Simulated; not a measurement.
# Ba2Ti2O6, r2SCAN +U: a self-consistent calculation at fixed positions

Program: an electronic-structure code (development build), plane waves with its own PAW datasets. The cell matches entry 9016152 of the Crystallography Open Database, at 1.040 times its volume per atom.

## Input

Lengths are in Å, energies in eV and positions fractional. Keys for the starting density, mixing and convergence are left out.

```yaml
crystal:
  lattice:
    - [4.06908043, 0.01151132, 4.0575083]
    - [0.01154172, 4.05751844, 0.0]
    - [4.04599698, -0.01151132, -4.0575083]
  atoms:
    - { symbol: Ba, position: [0.0, 0.0, 0.0] }
    - { symbol: Ba, position: [0.5, 0.0, 0.5] }
    - { symbol: Ti, position: [0.4845, 0.4845, 0.0] }
    - { symbol: Ti, position: [0.9845, 0.4845, 0.5] }
    - { symbol: O, position: [0.26305, 0.5086, 0.24555] }
    - { symbol: O, position: [0.76305, 0.5086, 0.74555] }
    - { symbol: O, position: [0.26305, 0.5086, 0.75445] }
    - { symbol: O, position: [0.76305, 0.5086, 0.25445] }
    - { symbol: O, position: [0.0086, 0.0175, 0.5] }
    - { symbol: O, position: [0.5086, 0.0175, 0.0] }
kpoints:
  mp_grid: { grid: [3, 5, 3], shift: [0.5, 0.0, 0.5] }
magnetization:
  spin_polarized: false
scf:
  occupations: { method: fermi_dirac }
hamiltonian:
  pseudopotentials: { kind: paw }
  xc: r2scan
  hubbard:
    projectors: all-electron-ortho-atomic
    sites: [{ species: Ti, l: d, u_eff: 1.11 }]
basis:
  ecutwfc: 500
```

## Result

- Free energy: -20365.6827 eV per cell, -2036.5683 eV per atom (its zero depends on the PAW datasets)
- Energy extrapolated to zero smearing: -20365.6827 eV per cell
- Valence electrons: 80
- k-points at the start of the run: 16
- Spin: not polarised

Electrons near each atom are the smooth valence density's integral over a sphere (radii in Å: Ba 1.40, Ti 1.40, O 0.95). The spheres may overlap, only waves up to 11 Å⁻¹ are summed, and the values aren't ionic charges.

| Atom | Electrons |
|---|---|
| Ba 1 | 7.41 |
| Ba 2 | 7.41 |
| Ti 3 | 11.64 |
| Ti 4 | 11.64 |
| O 5 | 5.73 |
| O 6 | 5.73 |
| O 7 | 5.73 |
| O 8 | 5.73 |
| O 9 | 5.73 |
| O 10 | 5.73 |

Eigenvalues of the Hubbard occupation matrices (for one spin):

- Ti 3 3d: 0.19 0.19 0.19 0.28 0.28
- Ti 4 3d: 0.19 0.19 0.19 0.28 0.28

Long-wave Fourier components of the smooth valence density, as its integral over the cell times exp(-iG·r), in electrons:

| h k l | d, Å | Re | Im |
|---|---|---|---|
| 1 0 -1 | 4.058 | -17.0 | -1.74 |
| 1 0 1 | 4.058 | -17.0 | -1.74 |
| 0 1 0 | 4.058 | -17.0 | -1.74 |
| 2 0 0 | 2.873 | 11.1 | 4.70 |
| 1 1 1 | 2.873 | 11.1 | 4.70 |
| 1 1 -1 | 2.873 | 11.1 | 4.70 |
| 0 0 2 | 2.865 | 11.1 | 0.00 |
| 1 -1 1 | 2.865 | 11.1 | 0.00 |
| 1 -1 -1 | 2.865 | 11.1 | 0.00 |
| 2 1 0 | 2.349 | 14.6 | -8.27 |
| 0 1 2 | 2.340 | 14.5 | -2.77 |
| 0 1 -2 | 2.340 | 14.5 | -2.77 |
| 2 -1 0 | 2.340 | 14.5 | -2.77 |
| 2 0 -2 | 2.029 | 29.9 | -0.88 |

This state isn't known to be the ground state.
